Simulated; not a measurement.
# Sb2Na2Ti2O, PBE: a self-consistent calculation at fixed positions

Program: an electronic-structure code (development build), plane waves with its own PAW datasets. The cell is a slab in vacuum. It was generated, and needn't be a real material.

## Input

Lengths are in Å, energies in eV and positions fractional. Keys for the starting density, mixing and convergence are left out.

```yaml
crystal:
  lattice:
    - [9.017408, 0.0, 0.0]
    - [0.99292, -4.139486, 0.0]
    - [0.0, 0.0, 13.790905]
  atoms:
    - { symbol: Sb, position: [0.806136, 0.119432, 0.150603] }
    - { symbol: Sb, position: [0.286577, 0.858453, 0.091484] }
    - { symbol: Na, position: [0.448577, 0.270963, 0.217878] }
    - { symbol: Na, position: [0.647694, 0.688507, 0.032278] }
    - { symbol: Ti, position: [0.103066, 0.970254, 0.270217] }
    - { symbol: Ti, position: [0.047383, 0.458271, 0.117199] }
    - { symbol: O, position: [0.095377, 0.44383, 0.270303] }
kpoints:
  mp_grid: { grid: [2, 4, 1], shift: [0.5, 0.5, 0.0] }
magnetization:
  spin_polarized: false
scf:
  occupations: { method: gaussian, width: 0.053 }
  lower_state_search: "off"
hamiltonian:
  pseudopotentials: { kind: paw }
  xc: pbe
basis:
  ecutwfc: 420
```

## Result

- Free energy: -21509.3102 eV per cell, -3072.7586 eV per atom (its zero depends on the PAW datasets)
- Energy extrapolated to zero smearing: -21509.3059 eV per cell
- Valence electrons: 78
- k-points at the start of the run: 4
- Spin: not polarised

Electrons near each atom are the smooth valence density's integral over a sphere (radii in Å: Sb 1.40, Na 1.40, Ti 1.40, O 0.95). The spheres may overlap, only waves up to 11 Å⁻¹ are summed, and the values aren't ionic charges.

| Atom | Electrons |
|---|---|
| Sb 1 | 13.10 |
| Sb 2 | 13.12 |
| Na 3 | 8.22 |
| Na 4 | 8.24 |
| Ti 5 | 10.75 |
| Ti 6 | 10.61 |
| O 7 | 5.58 |

Long-wave Fourier components of the smooth valence density, as its integral over the cell times exp(-iG·r), in electrons:

| h k l | d, Å | Re | Im |
|---|---|---|---|
| 0 0 1 | 13.791 | 37.7 | -55.5 |
| 1 0 0 | 8.769 | 12.9 | -9.66 |
| 1 0 1 | 7.400 | -10.1 | -12.5 |
| 1 0 -1 | 7.400 | 9.41 | 14.7 |
| 0 0 2 | 6.896 | -13.7 | -38.3 |
| 1 0 2 | 5.420 | -10.4 | 4.99 |
| 1 0 -2 | 5.420 | -12.2 | 10.9 |
| 0 0 3 | 4.597 | -11.5 | -7.03 |
| 2 0 0 | 4.384 | -3.43 | -8.83 |
| 2 0 1 | 4.178 | -14.6 | -1.68 |
| 2 0 -1 | 4.178 | -4.20 | 2.60 |
| 0 1 0 | 4.139 | 6.65 | -1.95 |
| 1 1 0 | 4.134 | 5.56 | -5.20 |
| 1 0 3 | 4.071 | -0.23 | -1.41 |

This state isn't known to be the ground state.
